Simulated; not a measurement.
# Ga4Se4, PBE: a self-consistent calculation at fixed positions

Program: an electronic-structure code (development build), plane waves with its own PAW datasets. The cell is strained, with displaced atoms. It was generated, and needn't be a real material.

## Input

Lengths are in Å, energies in eV and positions fractional. Keys for the starting density, mixing and convergence are left out.

```yaml
crystal:
  lattice:
    - [1.780621, 3.072058, -0.020215]
    - [-1.844542, 3.108963, -0.044297]
    - [0.102422, -0.158406, 15.498227]
  atoms:
    - { symbol: Ga, position: [0.03371, 0.972844, 0.075069] }
    - { symbol: Ga, position: [0.997688, 0.025355, 0.919218] }
    - { symbol: Se, position: [0.311289, 0.335422, 0.661156] }
    - { symbol: Se, position: [0.325115, 0.340335, 0.344941] }
    - { symbol: Se, position: [0.644989, 0.65954, 0.143772] }
    - { symbol: Se, position: [0.677491, 0.698027, 0.848168] }
    - { symbol: Ga, position: [0.644395, 0.693182, 0.584003] }
    - { symbol: Ga, position: [0.709891, 0.673501, 0.426456] }
kpoints:
  mp_grid: { grid: [6, 6, 2], shift: [0.0, 0.5, 0.5] }
magnetization:
  spin_polarized: false
scf:
  occupations: { method: fermi_dirac }
  lower_state_search: "off"
hamiltonian:
  pseudopotentials: { kind: paw }
  xc: pbe
total_charge: 1
basis:
  ecutwfc: 420
```

## Result

- Free energy: -37019.9541 eV per cell, -4627.4943 eV per atom (its zero depends on the PAW datasets)
- Energy extrapolated to zero smearing: -37019.9173 eV per cell
- Valence electrons: 115
- k-points at the start of the run: 36
- Spin: not polarised

Electrons near each atom are the smooth valence density's integral over a sphere (radii in Å: Ga 1.40, Se 1.40). The spheres may overlap, only waves up to 11 Å⁻¹ are summed, and the values aren't ionic charges.

| Atom | Electrons |
|---|---|
| Ga 1 | 12.39 |
| Ga 2 | 12.32 |
| Se 3 | 15.06 |
| Se 4 | 15.04 |
| Se 5 | 15.19 |
| Se 6 | 15.14 |
| Ga 7 | 12.22 |
| Ga 8 | 12.16 |

Long-wave Fourier components of the smooth valence density, as its integral over the cell times exp(-iG·r), in electrons:

| h k l | d, Å | Re | Im |
|---|---|---|---|
| 0 0 1 | 15.495 | 1.73 | 1.94 |
| 0 0 2 | 7.747 | 6.22 | -0.34 |
| 0 0 3 | 5.165 | 1.79 | -3.20 |
| 0 0 4 | 3.874 | -53.2 | -0.33 |
| 0 1 0 | 3.154 | -10.6 | 18.1 |
| 0 1 -1 | 3.104 | 23.5 | 5.13 |
| 0 0 5 | 3.099 | -6.92 | -3.31 |
| 1 0 0 | 3.099 | -10.7 | 13.0 |
| 1 1 0 | 3.090 | -17.3 | -15.7 |
| 0 1 1 | 3.078 | 23.1 | 10.0 |
| 1 1 -1 | 3.042 | 25.9 | -6.55 |
| 1 0 1 | 3.039 | 19.6 | 6.86 |
| 1 0 -1 | 3.038 | 22.2 | 5.76 |
| 1 1 1 | 3.018 | 26.3 | -13.7 |

This state isn't known to be the ground state.
